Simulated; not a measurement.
# Fe4Sn2Ti2, PBE +U: a self-consistent calculation at fixed positions

Program: an electronic-structure code (development build), plane waves with its own PAW datasets. The cell is strained, with displaced atoms. It was generated, and needn't be a real material.

## Input

Lengths are in Å, energies in eV and positions fractional. Keys for the starting density, mixing and convergence are left out.

```yaml
crystal:
  lattice:
    - [-3.003993, -0.065447, 3.105416]
    - [3.066548, -0.086224, 3.167971]
    - [-0.020777, 5.951166, -0.151672]
  atoms:
    - { symbol: Fe, position: [0.018823, 0.478148, 0.231786] }
    - { symbol: Fe, position: [0.501172, 0.931822, 0.731848] }
    - { symbol: Fe, position: [0.015224, 0.511975, 0.782656] }
    - { symbol: Fe, position: [0.51404, 0.046134, 0.252131] }
    - { symbol: Sn, position: [0.002993, 0.005399, 0.045503] }
    - { symbol: Sn, position: [0.506756, 0.500985, 0.551103] }
    - { symbol: Ti, position: [0.935011, 0.971842, 0.482268] }
    - { symbol: Ti, position: [0.512998, 0.546261, 0.968225] }
kpoints:
  mp_grid: { grid: [4, 4, 3], shift: [0.0, 0.5, 0.5] }
magnetization:
  spin_polarized: false
scf:
  occupations: { method: gaussian, width: 0.0367 }
  lower_state_search: "off"
hamiltonian:
  pseudopotentials: { kind: paw }
  xc: pbe
  hubbard:
    projectors: all-electron-ortho-atomic
    sites:
      - { species: Fe, l: d, u_eff: 2.07 }
      - { species: Ti, l: d, u_eff: 6.99 }
basis:
  ecutwfc: 420
```

## Result

- Free energy: -34945.9930 eV per cell, -4368.2491 eV per atom (its zero depends on the PAW datasets)
- Energy extrapolated to zero smearing: -34945.9918 eV per cell
- Valence electrons: 116
- k-points at the start of the run: 24
- Spin: not polarised

Electrons near each atom are the smooth valence density's integral over a sphere (radii in Å: Fe 1.40, Sn 1.40, Ti 1.40). The spheres may overlap, only waves up to 11 Å⁻¹ are summed, and the values aren't ionic charges.

| Atom | Electrons |
|---|---|
| Fe 1 | 16.02 |
| Fe 2 | 16.38 |
| Fe 3 | 16.10 |
| Fe 4 | 16.10 |
| Sn 5 | 12.80 |
| Sn 6 | 12.92 |
| Ti 7 | 11.06 |
| Ti 8 | 11.26 |

Eigenvalues of the Hubbard occupation matrices (for one spin):

- Fe 1 3d: 0.53 0.55 0.82 0.85 0.86
- Fe 2 3d: 0.61 0.61 0.78 0.81 0.82
- Fe 3 3d: 0.56 0.57 0.81 0.83 0.85
- Fe 4 3d: 0.58 0.59 0.77 0.82 0.84
- Ti 7 3d: 0.12 0.14 0.26 0.30 0.54
- Ti 8 3d: 0.12 0.14 0.26 0.37 0.48

Long-wave Fourier components of the smooth valence density, as the integral over the cell of the density times exp(-iG·r), in electrons:

| h k l | d, Å | Re | Im |
|---|---|---|---|
| 0 0 1 | 5.946 | 2.79 | 0.99 |
| 0 1 0 | 4.404 | -1.42 | 4.94 |
| 1 0 0 | 4.317 | -0.86 | 3.04 |
| 0 1 -1 | 3.607 | 8.68 | 8.69 |
| 1 0 -1 | 3.544 | 7.19 | 4.59 |
| 0 1 1 | 3.474 | -15.2 | -8.58 |
| 1 0 1 | 3.445 | 8.67 | -11.5 |
| 1 1 0 | 3.133 | -15.1 | 1.87 |
| 1 -1 0 | 3.035 | -14.0 | 8.89 |
| 0 0 2 | 2.973 | -17.5 | -5.18 |
| 1 1 -1 | 2.830 | -9.14 | -6.91 |
| 1 1 1 | 2.717 | 5.87 | -3.85 |
| 1 -1 1 | 2.710 | -6.33 | 1.54 |
| 1 -1 -1 | 2.696 | 2.13 | -1.42 |

This state isn't known to be the ground state. Spin polarisation was switched off, and a magnetic state may lie much lower.
